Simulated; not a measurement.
# Sn2H8, PBE: a self-consistent calculation at fixed positions

Program: an electronic-structure code (development build), plane waves with its own PAW datasets. The cell is strained, with displaced atoms. It was generated, and needn't be a real material.

## Input

Lengths are in Å, energies in eV and positions fractional. Keys for the starting density, mixing and convergence are left out.

```yaml
crystal:
  lattice:
    - [-0.0794, 4.695751, 0.070198]
    - [4.396876, -2.42535, -0.022569]
    - [-0.211697, 2.232649, -7.537496]
  atoms:
    - { symbol: Sn, position: [0.958036, 0.783548, 0.743533] }
    - { symbol: Sn, position: [0.07936, 0.238788, 0.245634] }
    - { symbol: H, position: [0.970904, 0.460291, 0.818693] }
    - { symbol: H, position: [0.286692, 0.032849, 0.694055] }
    - { symbol: H, position: [0.035353, 0.571757, 0.199662] }
    - { symbol: H, position: [0.671071, 0.937318, 0.309691] }
    - { symbol: H, position: [0.739111, 0.646532, 0.583864] }
    - { symbol: H, position: [0.667385, 0.858346, 0.92019] }
    - { symbol: H, position: [0.23043, 0.33863, 0.43756] }
    - { symbol: H, position: [0.296608, 0.143016, 0.097636] }
kpoints:
  mp_grid: { grid: [5, 4, 3], shift: [0.0, 0.0, 0.5] }
magnetization:
  spin_polarized: false
scf:
  occupations: { method: fermi_dirac, width: 0.0536 }
  lower_state_search: "off"
hamiltonian:
  pseudopotentials: { kind: paw }
  xc: pbe
total_charge: 2
basis:
  ecutwfc: 420
```

## Result

- Free energy: -12169.0328 eV per cell, -1216.9033 eV per atom (its zero depends on the PAW datasets)
- Energy extrapolated to zero smearing: -12169.0000 eV per cell
- Valence electrons: 34
- k-points at the start of the run: 31
- Spin: not polarised

Electrons near each atom are the smooth valence density's integral over a sphere (radii in Å: Sn 1.40, H 0.66). The spheres may overlap, only waves up to 11 Å⁻¹ are summed, and the values aren't ionic charges.

| Atom | Electrons |
|---|---|
| Sn 1 | 12.52 |
| Sn 2 | 12.40 |
| H 3 | 0.52 |
| H 4 | 0.81 |
| H 5 | 0.51 |
| H 6 | 0.57 |
| H 7 | 0.60 |
| H 8 | 0.54 |
| H 9 | 0.57 |
| H 10 | 0.72 |

Long-wave Fourier components of the smooth valence density, as its integral over the cell times exp(-iG·r), in electrons:

| h k l | d, Å | Re | Im |
|---|---|---|---|
| 0 0 1 | 7.569 | -0.25 | 0.02 |
| 0 1 0 | 4.354 | 3.09 | -0.05 |
| 1 -1 0 | 4.056 | 10.3 | -0.61 |
| 1 -1 1 | 4.026 | 17.1 | -0.23 |
| 1 0 0 | 3.970 | 18.4 | -2.36 |
| 1 0 1 | 3.893 | -7.48 | 0.58 |
| 0 1 -1 | 3.818 | 19.7 | -1.86 |
| 0 0 2 | 3.785 | -19.7 | -1.43 |
| 0 1 1 | 3.732 | -18.6 | 0.64 |
| 1 -1 -1 | 3.248 | -16.7 | 1.11 |
| 1 0 -1 | 3.230 | 6.61 | -0.96 |
| 1 -1 2 | 3.202 | -9.55 | -0.26 |
| 1 0 2 | 3.110 | -17.2 | 0.91 |
| 0 1 -2 | 2.894 | -2.55 | 0.30 |

This state isn't known to be the ground state.
